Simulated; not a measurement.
# Cl8Li6Co, r2SCAN: a self-consistent calculation at fixed positions

Program: an electronic-structure code (development build), plane waves with its own PAW datasets. The cell is strained, with displaced atoms. It was generated, and needn't be a real material.

## Input

Lengths are in Å, energies in eV and positions fractional. Keys for the starting density, mixing and convergence are left out.

```yaml
crystal:
  lattice:
    - [0.008825, 5.161038, 5.186948]
    - [5.17359, 0.01959, 5.176183]
    - [5.137161, 5.113844, 0.056019]
  atoms:
    - { symbol: Cl, position: [0.752682, 0.241814, 0.248087] }
    - { symbol: Cl, position: [0.230864, 0.761261, 0.252284] }
    - { symbol: Cl, position: [0.248261, 0.758211, 0.754869] }
    - { symbol: Cl, position: [0.760873, 0.242769, 0.748785] }
    - { symbol: Cl, position: [0.234645, 0.242535, 0.764024] }
    - { symbol: Cl, position: [0.759874, 0.75478, 0.241535] }
    - { symbol: Cl, position: [0.240894, 0.245759, 0.257646] }
    - { symbol: Cl, position: [0.746082, 0.751412, 0.751516] }
    - { symbol: Li, position: [0.506047, 0.004547, 0.994771] }
    - { symbol: Li, position: [0.49128, 0.004903, 0.496966] }
    - { symbol: Li, position: [0.011006, 0.49645, 0.490159] }
    - { symbol: Li, position: [0.004981, 0.49945, 0.998022] }
    - { symbol: Li, position: [0.493335, 0.505647, 0.997452] }
    - { symbol: Li, position: [0.999866, 0.996247, 0.49784] }
    - { symbol: Co, position: [0.008731, 0.996076, 0.004293] }
kpoints:
  mp_grid: { grid: [3, 3, 3], shift: [0.0, 0.0, 0.0] }
magnetization:
  spin_polarized: false
scf:
  occupations: { method: tetrahedron }
  lower_state_search: "off"
hamiltonian:
  pseudopotentials: { kind: paw }
  xc: r2scan
basis:
  ecutwfc: 500
```

## Result

- Free energy: -15056.5614 eV per cell, -1003.7708 eV per atom (its zero depends on the PAW datasets)
- Valence electrons: 91
- k-points at the start of the run: 14
- Spin: not polarised

Electrons near each atom are the smooth valence density's integral over a sphere (radii in Å: Cl 1.28, Li 1.40, Co 1.39). The spheres may overlap, only waves up to 11 Å⁻¹ are summed, and the values aren't ionic charges.

| Atom | Electrons |
|---|---|
| Cl 1 | 6.25 |
| Cl 2 | 6.27 |
| Cl 3 | 6.26 |
| Cl 4 | 6.24 |
| Cl 5 | 6.26 |
| Cl 6 | 6.25 |
| Cl 7 | 6.29 |
| Cl 8 | 6.28 |
| Li 9 | 2.59 |
| Li 10 | 2.63 |
| Li 11 | 2.64 |
| Li 12 | 2.61 |
| Li 13 | 2.57 |
| Li 14 | 2.67 |
| Co 15 | 16.14 |

Long-wave Fourier components of the smooth valence density, as its integral over the cell times exp(-iG·r), in electrons:

| h k l | d, Å | Re | Im |
|---|---|---|---|
| 1 1 1 | 5.972 | 16.8 | -0.66 |
| 1 0 0 | 5.959 | 17.8 | -1.11 |
| 0 1 0 | 5.942 | 17.4 | 0.31 |
| 0 0 1 | 5.886 | 16.1 | -0.49 |
| 1 1 0 | 5.153 | 10.4 | -0.84 |
| 0 1 1 | 5.151 | 10.3 | 0.17 |
| 1 0 1 | 5.127 | 10.3 | -1.78 |
| 1 2 1 | 3.659 | 9.76 | -0.28 |
| 2 1 1 | 3.659 | 9.72 | -2.24 |
| 1 -1 0 | 3.644 | 9.74 | -0.82 |
| 1 0 -1 | 3.627 | 9.69 | 0.52 |
| 1 1 2 | 3.624 | 9.62 | -1.26 |
| 0 1 -1 | 3.611 | 9.66 | 0.98 |
| 2 2 1 | 3.123 | 13.0 | -1.53 |

This state isn't known to be the ground state.
